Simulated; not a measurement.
# Sn2Ag6, r2SCAN: a self-consistent calculation at fixed positions

Program: an electronic-structure code (development build), plane waves with its own PAW datasets. The cell is a crystal's, with a point defect. It was generated, and needn't be a real material.

## Input

Lengths are in Å, energies in eV and positions fractional. Keys for the starting density, mixing and convergence are left out.

```yaml
crystal:
  lattice:
    - [5.914959, 0.00331, -0.000812]
    - [0.002651, 4.730696, -0.001822]
    - [-0.000706, -0.001977, 5.131422]
  atoms:
    - { symbol: Sn, position: [0.980051, 0.225067, 0.695583] }
    - { symbol: Ag, position: [0.515406, 0.291564, 0.694684] }
    - { symbol: Ag, position: [0.506561, 0.753581, 0.355353] }
    - { symbol: Ag, position: [0.964043, 0.735196, 0.316401] }
    - { symbol: Ag, position: [0.245857, 0.774512, 0.847858] }
    - { symbol: Ag, position: [0.726508, 0.190282, 0.157612] }
    - { symbol: Sn, position: [0.272291, 0.287933, 0.150425] }
    - { symbol: Ag, position: [0.752879, 0.735826, 0.838704] }
kpoints:
  mp_grid: { grid: [3, 4, 4], shift: [0.5, 0.0, 0.0] }
magnetization:
  spin_polarized: false
scf:
  occupations: { method: fermi_dirac }
  lower_state_search: "off"
hamiltonian:
  pseudopotentials: { kind: paw }
  xc: r2scan
basis:
  ecutwfc: 500
```

## Result

- Free energy: -57699.6523 eV per cell, -7212.4565 eV per atom (its zero depends on the PAW datasets)
- Energy extrapolated to zero smearing: -57699.6201 eV per cell
- Valence electrons: 142
- k-points at the start of the run: 26
- Spin: not polarised

Electrons near each atom are the smooth valence density's integral over a sphere (radii in Å: Sn 1.40, Ag 1.40). The spheres may overlap, only waves up to 11 Å⁻¹ are summed, and the values aren't ionic charges.

| Atom | Electrons |
|---|---|
| Sn 1 | 12.34 |
| Ag 2 | 18.23 |
| Ag 3 | 18.18 |
| Ag 4 | 18.14 |
| Ag 5 | 18.16 |
| Ag 6 | 18.27 |
| Sn 7 | 12.35 |
| Ag 8 | 18.24 |

Long-wave Fourier components of the smooth valence density, as the integral over the cell of the density times exp(-iG·r), in electrons:

| h k l | d, Å | Re | Im |
|---|---|---|---|
| 1 0 0 | 5.915 | -8.92 | 12.6 |
| 0 0 1 | 5.131 | 7.62 | 2.55 |
| 0 1 0 | 4.731 | 0.76 | 11.8 |
| 1 0 -1 | 3.877 | -1.48 | 1.62 |
| 1 0 1 | 3.876 | 8.13 | -3.65 |
| 1 1 0 | 3.696 | 5.74 | 11.4 |
| 1 -1 0 | 3.692 | 0.50 | -4.43 |
| 0 1 -1 | 3.479 | -0.59 | -0.68 |
| 0 1 1 | 3.477 | 6.97 | -6.55 |
| 1 1 -1 | 3.000 | -5.09 | -1.78 |
| 1 1 1 | 2.998 | 9.05 | 12.4 |
| 1 -1 1 | 2.998 | 4.43 | 3.51 |
| 1 -1 -1 | 2.997 | -12.8 | -5.86 |
| 2 0 0 | 2.958 | -0.89 | 2.39 |

This state isn't known to be the ground state.
